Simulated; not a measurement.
# Ni3Lu, PBE: a self-consistent calculation at fixed positions

Program: an electronic-structure code (development build), plane waves with its own PAW datasets. The cell is a known structure type with other elements put in, then strained and with its atoms displaced. It was generated, and needn't be a real material.

## Input

Lengths are in Å, energies in eV and positions fractional. Keys for the starting density, mixing and convergence are left out.

```yaml
crystal:
  lattice:
    - [3.913454, 0.06556, -0.023759]
    - [0.06556, 3.772284, 0.090118]
    - [-0.023759, 0.090118, 3.765303]
  atoms:
    - { symbol: Ni, position: [0.002533, 0.501802, 0.518373] }
    - { symbol: Ni, position: [0.534656, 0.028721, 0.449142] }
    - { symbol: Ni, position: [0.500416, 0.433476, 0.995736] }
    - { symbol: Lu, position: [0.017874, 0.010867, 0.970097] }
kpoints:
  mp_grid: { grid: [5, 5, 5], shift: [0.5, 0.5, 0.5] }
magnetization:
  spin_polarized: false
scf:
  occupations: { method: fermi_dirac }
  lower_state_search: "off"
hamiltonian:
  pseudopotentials: { kind: paw }
  xc: pbe
basis:
  ecutwfc: 420
```

## Result

- Free energy: -32252.1383 eV per cell, -8063.0346 eV per atom (its zero depends on the PAW datasets)
- Energy extrapolated to zero smearing: -32252.0658 eV per cell
- Valence electrons: 79
- k-points at the start of the run: 63
- Spin: not polarised

Electrons near each atom are the smooth valence density's integral over a sphere (radii in Å: Ni 1.38, Lu 1.40). The spheres may overlap, only waves up to 11 Å⁻¹ are summed, and the values aren't ionic charges.

| Atom | Electrons |
|---|---|
| Ni 1 | 17.77 |
| Ni 2 | 17.80 |
| Ni 3 | 17.82 |
| Lu 4 | 23.36 |

Long-wave Fourier components of the smooth valence density, as its integral over the cell times exp(-iG·r), in electrons:

| h k l | d, Å | Re | Im |
|---|---|---|---|
| 1 0 0 | 3.912 | 4.75 | 0.87 |
| 0 1 0 | 3.767 | 5.38 | -9.95 |
| 0 0 1 | 3.762 | 4.89 | 1.05 |
| 1 1 0 | 2.762 | 2.95 | 7.77 |
| 1 0 -1 | 2.730 | 0.77 | -12.4 |
| 0 1 1 | 2.728 | 4.45 | -7.13 |
| 1 0 1 | 2.693 | 3.22 | 3.92 |
| 1 -1 0 | 2.668 | 2.06 | -5.40 |
| 0 1 -1 | 2.600 | 5.04 | -1.43 |
| 1 1 1 | 2.254 | 47.2 | 2.49 |
| 1 -1 -1 | 2.222 | 45.6 | -10.8 |
| 1 1 -1 | 2.199 | 42.9 | -7.06 |
| 1 -1 1 | 2.133 | 44.8 | -0.60 |
| 2 0 0 | 1.956 | 41.8 | -7.43 |

This state isn't known to be the ground state.
